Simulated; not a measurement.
# Pd4Sb4Se4, PBE: a self-consistent calculation at fixed positions

Program: an electronic-structure code (development build), plane waves with its own PAW datasets. The cell is strained, with displaced atoms. It was generated, and needn't be a real material.

## Input

Lengths are in Å, energies in eV and positions fractional. Keys for the starting density, mixing and convergence are left out.

```yaml
crystal:
  lattice:
    - [6.325385, 0.005913, -0.000444]
    - [0.005913, 6.329972, 0.003659]
    - [-0.000444, 0.003659, 6.321117]
  atoms:
    - { symbol: Pd, position: [0.251597, 0.747688, 0.245734] }
    - { symbol: Pd, position: [0.264968, 0.227548, 0.710442] }
    - { symbol: Pd, position: [0.784167, 0.756798, 0.749956] }
    - { symbol: Pd, position: [0.758026, 0.229156, 0.269287] }
    - { symbol: Sb, position: [0.129399, 0.111444, 0.136523] }
    - { symbol: Sb, position: [0.385751, 0.859799, 0.639747] }
    - { symbol: Sb, position: [0.625903, 0.397058, 0.884823] }
    - { symbol: Sb, position: [0.886889, 0.628406, 0.411227] }
    - { symbol: Se, position: [0.635136, 0.860687, 0.103421] }
    - { symbol: Se, position: [0.853217, 0.095972, 0.598414] }
    - { symbol: Se, position: [0.154668, 0.619699, 0.926802] }
    - { symbol: Se, position: [0.365922, 0.3806, 0.342016] }
kpoints:
  mp_grid: { grid: [3, 3, 3], shift: [0.0, 0.0, 0.0] }
magnetization:
  spin_polarized: false
scf:
  occupations: { method: fermi_dirac }
  lower_state_search: "off"
hamiltonian:
  pseudopotentials: { kind: paw }
  xc: pbe
basis:
  ecutwfc: 420
```

## Result

- Free energy: -75708.0541 eV per cell, -6309.0045 eV per atom (its zero depends on the PAW datasets)
- Energy extrapolated to zero smearing: -75707.9548 eV per cell
- Valence electrons: 196
- k-points at the start of the run: 14
- Spin: not polarised

Electrons near each atom are the smooth valence density's integral over a sphere (radii in Å: Pd 1.40, Sb 1.40, Se 1.40). The spheres may overlap, only waves up to 11 Å⁻¹ are summed, and the values aren't ionic charges.

| Atom | Electrons |
|---|---|
| Pd 1 | 17.69 |
| Pd 2 | 17.30 |
| Pd 3 | 17.68 |
| Pd 4 | 17.47 |
| Sb 5 | 13.11 |
| Sb 6 | 13.10 |
| Sb 7 | 13.00 |
| Sb 8 | 13.14 |
| Se 9 | 15.00 |
| Se 10 | 15.19 |
| Se 11 | 15.14 |
| Se 12 | 15.08 |

Long-wave Fourier components of the smooth valence density, as its integral over the cell times exp(-iG·r), in electrons:

| h k l | d, Å | Re | Im |
|---|---|---|---|
| 0 1 0 | 6.330 | 3.76 | 6.31 |
| 1 0 0 | 6.325 | 0.15 | -0.94 |
| 0 0 1 | 6.321 | -1.78 | -4.50 |
| 1 1 0 | 4.479 | 2.41 | 10.9 |
| 0 1 1 | 4.475 | -10.1 | 13.3 |
| 1 0 -1 | 4.471 | 1.22 | -3.76 |
| 1 0 1 | 4.471 | -10.1 | -5.24 |
| 0 1 -1 | 4.470 | -0.49 | 7.17 |
| 1 -1 0 | 4.470 | 3.48 | 5.16 |
| 1 1 1 | 3.655 | 3.53 | -26.6 |
| 1 1 -1 | 3.653 | -1.28 | 24.0 |
| 1 -1 -1 | 3.651 | -10.8 | -20.3 |
| 1 -1 1 | 3.648 | 3.50 | 22.7 |
| 0 2 0 | 3.165 | -42.1 | -5.73 |

This state isn't known to be the ground state.
